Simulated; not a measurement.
# O4Be2Ag, r2SCAN: a self-consistent calculation at fixed positions

Program: an electronic-structure code (development build), plane waves with its own PAW datasets. The cell is a crystal's, with a point defect. It was generated, and needn't be a real material.

## Input

Lengths are in Å, energies in eV and positions fractional. Keys for the starting density, mixing and convergence are left out.

```yaml
crystal:
  lattice:
    - [4.238839, 2.451605, -0.072895]
    - [-1.450319, 2.516337, -0.019526]
    - [-0.025124, -1.72908, 4.56895]
  atoms:
    - { symbol: O, position: [0.144746, 0.369281, 0.754386] }
    - { symbol: O, position: [0.627689, 0.87958, 0.731697] }
    - { symbol: O, position: [0.366995, 0.183802, 0.259401] }
    - { symbol: O, position: [0.886872, 0.588673, 0.23769] }
    - { symbol: Be, position: [0.254166, 0.773704, 0.511229] }
    - { symbol: Be, position: [0.765722, 0.285185, 0.486437] }
    - { symbol: Ag, position: [0.027173, 0.025648, 0.047363] }
kpoints:
  mp_grid: { grid: [4, 6, 4], shift: [0.0, 0.0, 0.5] }
magnetization:
  spin_polarized: false
scf:
  occupations: { method: cold, width: 0.07 }
  lower_state_search: "off"
hamiltonian:
  pseudopotentials: { kind: paw }
  xc: r2scan
basis:
  ecutwfc: 500
```

## Result

- Free energy: -10058.3365 eV per cell, -1436.9052 eV per atom (its zero depends on the PAW datasets)
- Energy extrapolated to zero smearing: -10058.3370 eV per cell
- Valence electrons: 47
- k-points at the start of the run: 48
- Spin: not polarised

Electrons near each atom are the smooth valence density's integral over a sphere (radii in Å: O 0.95, Be 1.31, Ag 1.40). The spheres may overlap, only waves up to 11 Å⁻¹ are summed, and the values aren't ionic charges.

| Atom | Electrons |
|---|---|
| O 1 | 5.66 |
| O 2 | 5.58 |
| O 3 | 5.77 |
| O 4 | 5.83 |
| Be 5 | 2.21 |
| Be 6 | 1.95 |
| Ag 7 | 19.31 |

Long-wave Fourier components of the smooth valence density, as its integral over the cell times exp(-iG·r), in electrons:

| h k l | d, Å | Re | Im |
|---|---|---|---|
| 1 0 0 | 4.793 | 15.4 | -3.53 |
| 0 0 1 | 4.545 | 12.4 | -4.41 |
| 1 0 -1 | 3.699 | 14.9 | 2.58 |
| 1 0 1 | 3.005 | 11.7 | -6.38 |
| 0 1 -1 | 2.777 | 12.2 | -0.53 |
| 0 1 0 | 2.756 | 9.68 | -3.66 |
| 1 1 -1 | 2.470 | 10.5 | -0.20 |
| 1 -1 0 | 2.457 | 11.3 | 0.26 |
| 2 0 0 | 2.397 | 8.66 | -3.27 |
| 1 -1 1 | 2.341 | -4.29 | -3.26 |
| 1 1 0 | 2.326 | -4.55 | -2.32 |
| 2 0 -1 | 2.326 | -3.92 | 1.09 |
| 0 0 2 | 2.273 | -5.69 | -6.25 |
| 1 0 -2 | 2.239 | 7.12 | 4.59 |

This state isn't known to be the ground state.
